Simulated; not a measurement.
# GeCu2Se4Cd, BLYP with spin-orbit coupling: a self-consistent calculation at fixed positions

Program: an electronic-structure code (development build), plane waves with its own PAW datasets. The cell is strained, with displaced atoms. It was generated, and needn't be a real material.

## Input

Lengths are in Å, energies in eV and positions fractional. Keys for the starting density, mixing and convergence are left out.

```yaml
crystal:
  lattice:
    - [-0.015321, 5.836339, -0.056224]
    - [5.755002, -0.015321, -0.032112]
    - [2.900714, 2.964566, -5.527415]
  atoms:
    - { symbol: Ge, position: [0.480885, 0.451974, 0.975491] }
    - { symbol: Cu, position: [0.273803, 0.745356, 0.487145], spin: 1, spin_axis: [0.41975, 0.42899, -0.79986] }
    - { symbol: Cu, position: [0.760117, 0.252114, 0.494796], spin: 1, spin_axis: [0.41975, 0.42899, -0.79986] }
    - { symbol: Se, position: [0.392872, 0.387931, 0.736148] }
    - { symbol: Se, position: [0.602764, 0.175509, 0.240683] }
    - { symbol: Se, position: [0.861258, 0.879661, 0.707938] }
    - { symbol: Se, position: [0.126487, 0.583372, 0.276361] }
    - { symbol: Cd, position: [0.024475, 0.031859, 0.027029] }
kpoints:
  mp_grid: { grid: [4, 4, 4], shift: [0.0, 0.0, 0.0] }
magnetization:
  noncollinear: true
  spin_orbit: true
scf:
  occupations: { method: fermi_dirac, width: 0.0154 }
hamiltonian:
  pseudopotentials: { kind: paw_fr }
  xc: blyp
basis:
  ecutwfc: 420
```

## Result

- Free energy: -47769.4529 eV per cell, -5971.1816 eV per atom (its zero depends on the PAW datasets)
- Energy extrapolated to zero smearing: -47769.4529 eV per cell
- Valence electrons: 136
- k-points at the start of the run: 64
- Spin: spinor wavefunctions, with every site's spin moment under 0.01 μB

Electrons near each atom are the smooth valence density's integral over a sphere (radii in Å: Ge 1.40, Cu 1.40, Se 1.40, Cd 1.40). The spheres may overlap, only waves up to 11 Å⁻¹ are summed, and the values aren't ionic charges.

| Atom | Electrons |
|---|---|
| Ge 1 | 13.34 |
| Cu 2 | 18.52 |
| Cu 3 | 18.77 |
| Se 4 | 15.53 |
| Se 5 | 15.21 |
| Se 6 | 15.06 |
| Se 7 | 15.13 |
| Cd 8 | 18.83 |

Long-wave Fourier components of the smooth valence density, as its integral over the cell times exp(-iG·r), in electrons:

| h k l | d, Å | Re | Im |
|---|---|---|---|
| 0 0 1 | 5.482 | -11.9 | -3.37 |
| 1 0 1 | 5.194 | -1.39 | -9.27 |
| 0 1 1 | 5.119 | 1.62 | -10.0 |
| 1 0 0 | 5.110 | 0.37 | -3.40 |
| 0 1 0 | 5.072 | -1.53 | -11.7 |
| 1 -1 0 | 4.109 | -3.98 | 1.32 |
| 1 1 1 | 4.086 | -9.03 | -3.63 |
| 1 1 2 | 3.311 | 53.5 | -46.3 |
| 1 -1 1 | 3.297 | 48.7 | 39.0 |
| 1 -1 -1 | 3.279 | 53.3 | -50.3 |
| 1 1 0 | 3.243 | 53.1 | 41.2 |
| 1 0 2 | 3.125 | 13.9 | -8.80 |
| 0 1 2 | 3.101 | 6.94 | -14.1 |
| 1 0 -1 | 3.071 | 5.39 | 0.87 |

This state isn't known to be the ground state.
